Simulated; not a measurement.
# Cr2, B3LYP: a self-consistent calculation at fixed positions

Program: an electronic-structure code (development build), plane waves with its own PAW datasets. The system is an isolated atom, molecule or cluster in a periodic box.

## Input

Lengths are in Å, energies in eV and positions fractional. Keys for the starting density, mixing and convergence are left out.

```yaml
crystal:
  lattice:
    - [13.100721, 0.0, 0.0]
    - [0.0, 10.169732, 0.0]
    - [0.0, 0.0, 11.574539]
  atoms:
    - { symbol: Cr, position: [0.371443468, 0.536712392, 0.435434129], spin: 6.0 }
    - { symbol: Cr, position: [0.628556532, 0.463287608, 0.564565871], spin: 6.0 }
kpoints:
  mp_grid: { grid: [1, 1, 1], shift: [0, 0, 0] }
magnetization:
  spin_polarized: true
scf:
  occupations: { method: fermi_dirac }
hamiltonian:
  pseudopotentials: { kind: paw }
  xc: b3lyp
basis:
  ecutwfc: 420
```

## Result

- Free energy: -6761.0317 eV per cell, -3380.5159 eV per atom (its zero depends on the PAW datasets)
- Energy extrapolated to zero smearing: -6761.0317 eV per cell
- Valence electrons: 28
- k-points at the start of the run: 1
- Spin: collinear
- Total spin moment of the cell: about 0.0 μB

Electrons near each atom are the smooth valence density's integral over a sphere (radii in Å: Cr 1.40). The spheres may overlap, only waves up to 11 Å⁻¹ are summed, and the values aren't ionic charges. The spin moments are the program's own, from other spheres that don't overlap.

| Atom | Electrons | Spin moment, μB |
|---|---|---|
| Cr 1 | 12.79 | 5.14 |
| Cr 2 | 12.79 | -5.14 |

Long-wave Fourier components of the smooth valence density, as its integral over the cell times exp(-iG·r), in electrons:

| h k l | d, Å | Re | Im |
|---|---|---|---|
| 1 0 0 | 13.101 | -18.9 | 0.00 |
| 0 0 1 | 11.575 | -24.9 | 0.00 |
| 0 1 0 | 10.170 | -26.1 | 0.00 |
| 1 0 1 | 8.674 | 9.35 | 0.00 |
| 1 0 -1 | 8.674 | 24.3 | 0.00 |
| 1 1 0 | 8.033 | 21.9 | 0.00 |
| 1 -1 0 | 8.033 | 13.4 | 0.00 |
| 0 1 1 | 7.640 | 25.5 | 0.00 |
| 0 1 -1 | 7.640 | 20.9 | 0.00 |
| 1 1 1 | 6.600 | -14.1 | 0.00 |
| 1 1 -1 | 6.600 | -25.0 | 0.00 |
| 1 -1 1 | 6.600 | -3.34 | 0.00 |
| 1 -1 -1 | 6.600 | -20.5 | 0.00 |
| 2 0 0 | 6.550 | -0.97 | 0.00 |

This state isn't known to be the ground state.
